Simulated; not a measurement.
# B2N4Li6, a composed functional: a self-consistent calculation at fixed positions

Program: an electronic-structure code (development build), plane waves with its own PAW datasets. The cell is a known structure type with other elements put in, at an estimated volume, with no exact symmetry. It was generated, and needn't be a real material.

## Input

Lengths are in Å, energies in eV and positions fractional. Keys for the starting density, mixing and convergence are left out.

```yaml
crystal:
  lattice:
    - [4.746817, 0.00892867, 0.01213338]
    - [0.00892867, 4.80798755, 0.01215424]
    - [0.01374169, 0.01376554, 5.32990271]
  atoms:
    - { symbol: B, position: [0.017595, 0.993659, 0.005065] }
    - { symbol: B, position: [0.499458, 0.472058, 0.489156] }
    - { symbol: "N", position: [0.310758, 0.288193, 0.520631] }
    - { symbol: "N", position: [0.194228, 0.794825, 0.0] }
    - { symbol: "N", position: [0.71201, 0.703956, 0.513843] }
    - { symbol: "N", position: [0.796314, 0.208321, 0.006988] }
    - { symbol: Li, position: [0.982967, 0.493708, 0.228086] }
    - { symbol: Li, position: [0.993451, 0.508275, 0.752843] }
    - { symbol: Li, position: [0.500892, 0.021334, 0.25444] }
    - { symbol: Li, position: [0.499427, 0.987418, 0.767054] }
    - { symbol: Li, position: [0.005151, 0.018061, 0.497971] }
    - { symbol: Li, position: [0.512167, 0.490114, 0.989405] }
kpoints:
  mp_grid: { grid: [4, 4, 4], shift: [0.0, 0.0, 0.0] }
magnetization:
  spin_polarized: false
scf:
  occupations: { method: tetrahedron }
  lower_state_search: "off"
hamiltonian:
  pseudopotentials: { kind: paw }
  xc: { exchange: { rpw86: 0.6, b88: 0.4 }, correlation: lyp }
basis:
  ecutwfc: 420
```

## Result

- Free energy: -3110.7638 eV per cell, -259.2303 eV per atom (its zero depends on the PAW datasets)
- Valence electrons: 44
- k-points at the start of the run: 36
- Spin: not polarised

Electrons near each atom are the smooth valence density's integral over a sphere (radii in Å: B 1.15, N 1.02, Li 1.40). The spheres may overlap, only waves up to 11 Å⁻¹ are summed, and the values aren't ionic charges.

| Atom | Electrons |
|---|---|
| B 1 | 4.29 |
| B 2 | 4.18 |
| N 3 | 5.21 |
| N 4 | 5.21 |
| N 5 | 4.92 |
| N 6 | 5.01 |
| Li 7 | 3.15 |
| Li 8 | 3.18 |
| Li 9 | 3.10 |
| Li 10 | 3.16 |
| Li 11 | 3.04 |
| Li 12 | 3.10 |

Long-wave Fourier components of the smooth valence density, as its integral over the cell times exp(-iG·r), in electrons:

| h k l | d, Å | Re | Im |
|---|---|---|---|
| 0 0 1 | 5.330 | 0.58 | 0.73 |
| 0 1 0 | 4.808 | 0.05 | -0.84 |
| 1 0 0 | 4.747 | 0.07 | 0.58 |
| 0 1 1 | 3.579 | 2.60 | 0.06 |
| 0 1 -1 | 3.561 | 3.84 | 0.88 |
| 1 0 1 | 3.554 | 4.71 | -0.42 |
| 1 0 -1 | 3.536 | 3.77 | 0.40 |
| 1 1 0 | 3.384 | 0.07 | 0.16 |
| 1 -1 0 | 3.372 | 0.02 | -2.06 |
| 1 1 1 | 2.866 | 12.4 | -1.11 |
| 1 -1 1 | 2.849 | -13.2 | 0.85 |
| 1 -1 -1 | 2.849 | -12.8 | -0.81 |
| 1 1 -1 | 2.848 | 12.2 | 0.53 |
| 0 0 2 | 2.665 | 11.1 | -1.23 |

This state isn't known to be the ground state.
